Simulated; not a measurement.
# Rh3In3Ho3, PBE: a self-consistent calculation at fixed positions

Program: an electronic-structure code (development build), plane waves with its own PAW datasets. The cell is a known structure type with other elements put in, then strained and with its atoms displaced. It was generated, and needn't be a real material.

## Input

Lengths are in Å, energies in eV and positions fractional. Keys for the starting density, mixing and convergence are left out.

```yaml
crystal:
  lattice:
    - [7.406853, 0.012733, -0.00406]
    - [-3.6924, 6.408664, -0.001638]
    - [-0.002131, -0.002223, 3.886448]
  atoms:
    - { symbol: Rh, position: [0.330563, 0.659572, 0.974033] }
    - { symbol: Rh, position: [0.671235, 0.343887, 0.988751] }
    - { symbol: Rh, position: [0.008188, 0.009993, 0.520221] }
    - { symbol: In, position: [0.228282, 0.992124, 0.000601] }
    - { symbol: In, position: [0.758944, 0.759565, 0.98085] }
    - { symbol: In, position: [0.989447, 0.239786, 0.013777] }
    - { symbol: Ho, position: [0.57967, 0.99925, 0.486081] }
    - { symbol: Ho, position: [0.41604, 0.424636, 0.498255] }
    - { symbol: Ho, position: [0.998181, 0.588095, 0.498087] }
kpoints:
  mp_grid: { grid: [3, 3, 5], shift: [0.0, 0.5, 0.5] }
magnetization:
  spin_polarized: false
scf:
  occupations: { method: fermi_dirac }
  lower_state_search: "off"
hamiltonian:
  pseudopotentials: { kind: paw }
  xc: pbe
basis:
  ecutwfc: 420
```

## Result

- Free energy: -69958.5923 eV per cell, -7773.1769 eV per atom (its zero depends on the PAW datasets)
- Energy extrapolated to zero smearing: -69957.5608 eV per cell
- Valence electrons: 153
- k-points at the start of the run: 23
- Spin: not polarised

Electrons near each atom are the smooth valence density's integral over a sphere (radii in Å: Rh 1.40, In 1.40, Ho 1.40). The spheres may overlap, only waves up to 11 Å⁻¹ are summed, and the values aren't ionic charges.

| Atom | Electrons |
|---|---|
| Rh 1 | 16.28 |
| Rh 2 | 16.27 |
| Rh 3 | 16.56 |
| In 4 | 11.71 |
| In 5 | 11.70 |
| In 6 | 11.70 |
| Ho 7 | 18.99 |
| Ho 8 | 19.03 |
| Ho 9 | 19.03 |

Long-wave Fourier components of the smooth valence density, as its integral over the cell times exp(-iG·r), in electrons:

| h k l | d, Å | Re | Im |
|---|---|---|---|
| 1 0 0 | 6.424 | 0.20 | -0.09 |
| 0 1 0 | 6.415 | -2.63 | 1.18 |
| 1 -1 0 | 6.405 | -0.35 | 0.23 |
| 0 0 1 | 3.886 | -7.10 | 3.19 |
| 1 1 0 | 3.709 | 12.9 | 9.84 |
| 2 -1 0 | 3.703 | 11.1 | -14.6 |
| 1 -2 0 | 3.698 | 8.62 | 11.7 |
| 1 0 -1 | 3.328 | -2.82 | 0.93 |
| 0 1 -1 | 3.326 | -1.73 | 1.05 |
| 1 -1 -1 | 3.323 | -3.51 | -2.56 |
| 1 0 1 | 3.323 | -1.67 | 2.12 |
| 0 1 1 | 3.322 | -6.72 | -0.92 |
| 1 -1 1 | 3.322 | -3.01 | 2.02 |
| 2 0 0 | 3.212 | 20.2 | -0.51 |

This state isn't known to be the ground state.
